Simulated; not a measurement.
# Na8O16Co4Ge4, r2SCAN: a self-consistent calculation at fixed positions

Program: an electronic-structure code (development build), plane waves with its own PAW datasets. The cell is a slab in vacuum. It was generated, and needn't be a real material.

## Input

Lengths are in Å, energies in eV and positions fractional. Keys for the starting density, mixing and convergence are left out.

```yaml
crystal:
  lattice:
    - [5.402162, 0.0, 0.0]
    - [-0.027823, -5.703031, 0.0]
    - [0.0, 0.0, 21.639146]
  atoms:
    - { symbol: Na, position: [0.501738, 0.333813, 0.20746] }
    - { symbol: Na, position: [0.518001, 0.328696, 0.543284] }
    - { symbol: Na, position: [0.973302, 0.67608, 0.042583] }
    - { symbol: Na, position: [0.990155, 0.686138, 0.374393] }
    - { symbol: O, position: [0.936808, 0.379581, 0.194986] }
    - { symbol: O, position: [0.95269, 0.408766, 0.538116] }
    - { symbol: O, position: [0.432274, 0.596549, 0.031038] }
    - { symbol: O, position: [0.439046, 0.619621, 0.36554] }
    - { symbol: O, position: [0.413056, 0.185308, 0.300107] }
    - { symbol: O, position: [0.442499, 0.140876, 0.64235] }
    - { symbol: O, position: [0.920032, 0.858165, 0.143975] }
    - { symbol: O, position: [0.927869, 0.859704, 0.476061] }
    - { symbol: O, position: [0.36786, 0.197065, 0.104467] }
    - { symbol: O, position: [0.388908, 0.243305, 0.439813] }
    - { symbol: O, position: [0.894745, 0.811688, 0.269497] }
    - { symbol: O, position: [0.899759, 0.817158, 0.613021] }
    - { symbol: Na, position: [0.021633, 0.202616, 0.286748] }
    - { symbol: Na, position: [0.010156, 0.215149, 0.625512] }
    - { symbol: Na, position: [0.502848, 0.846021, 0.114776] }
    - { symbol: Na, position: [0.50864, 0.806621, 0.460087] }
    - { symbol: Co, position: [0.025048, 0.198383, 0.125649] }
    - { symbol: Co, position: [0.017565, 0.185214, 0.45572] }
    - { symbol: Co, position: [0.509339, 0.815124, 0.287274] }
    - { symbol: Co, position: [0.515692, 0.82383, 0.638312] }
    - { symbol: O, position: [0.832826, 0.30151, 0.050309] }
    - { symbol: O, position: [0.839459, 0.30744, 0.385209] }
    - { symbol: O, position: [0.342241, 0.715953, 0.212682] }
    - { symbol: O, position: [0.366023, 0.708561, 0.549086] }
    - { symbol: Ge, position: [0.009369, 0.696873, 0.206326] }
    - { symbol: Ge, position: [0.002383, 0.705035, 0.540995] }
    - { symbol: Ge, position: [0.508807, 0.31147, 0.039533] }
    - { symbol: Ge, position: [0.558291, 0.350863, 0.372342] }
kpoints:
  mp_grid: { grid: [4, 3, 1], shift: [0.0, 0.0, 0.0] }
magnetization:
  spin_polarized: false
scf:
  occupations: { method: fermi_dirac }
  lower_state_search: "off"
hamiltonian:
  pseudopotentials: { kind: paw }
  xc: r2scan
basis:
  ecutwfc: 500
```

## Result

- Free energy: -58739.1522 eV per cell, -1835.5985 eV per atom (its zero depends on the PAW datasets)
- Energy extrapolated to zero smearing: -58738.7024 eV per cell
- Valence electrons: 292
- k-points at the start of the run: 7
- Spin: not polarised

Electrons near each atom are the smooth valence density's integral over a sphere (radii in Å: Na 1.40, O 0.95, Co 1.39, Ge 1.40). The spheres may overlap, only waves up to 11 Å⁻¹ are summed, and the values aren't ionic charges.

| Atom | Electrons |
|---|---|
| Na 1 | 8.38 |
| Na 2 | 8.33 |
| Na 3 | 8.25 |
| Na 4 | 8.31 |
| O 5 | 5.71 |
| O 6 | 5.76 |
| O 7 | 5.73 |
| O 8 | 5.82 |
| O 9 | 5.63 |
| O 10 | 5.51 |
| O 11 | 5.79 |
| O 12 | 5.81 |
| O 13 | 5.79 |
| O 14 | 5.68 |
| O 15 | 5.84 |
| O 16 | 5.67 |
| Na 17 | 8.47 |
| Na 18 | 8.31 |
| Na 19 | 8.45 |
| Na 20 | 8.46 |
| Co 21 | 16.80 |
| Co 22 | 16.48 |
| Co 23 | 16.39 |
| Co 24 | 16.23 |
| O 25 | 5.69 |
| O 26 | 5.96 |
| O 27 | 5.73 |
| O 28 | 5.62 |
| Ge 29 | 15.19 |
| Ge 30 | 14.79 |
| Ge 31 | 14.64 |
| Ge 32 | 15.44 |

Long-wave Fourier components of the smooth valence density, as its integral over the cell times exp(-iG·r), in electrons:

| h k l | d, Å | Re | Im |
|---|---|---|---|
| 0 0 1 | 21.639 | -58.1 | -103 |
| 0 0 2 | 10.820 | 26.0 | -56.1 |
| 0 0 3 | 7.213 | 2.33 | -1.89 |
| 0 1 0 | 5.703 | -3.00 | -0.69 |
| 0 1 1 | 5.515 | -15.8 | -3.23 |
| 0 1 -1 | 5.515 | -0.28 | -22.4 |
| 0 0 4 | 5.410 | -15.0 | -20.4 |
| 1 0 0 | 5.402 | 0.01 | 3.32 |
| 1 0 1 | 5.241 | -3.18 | -9.69 |
| 1 0 -1 | 5.241 | -2.86 | 4.97 |
| 0 1 2 | 5.045 | -5.25 | -32.0 |
| 0 1 -2 | 5.045 | -23.5 | -6.27 |
| 1 0 2 | 4.833 | 5.57 | -9.56 |
| 1 0 -2 | 4.833 | 14.5 | 15.0 |

This state isn't known to be the ground state.
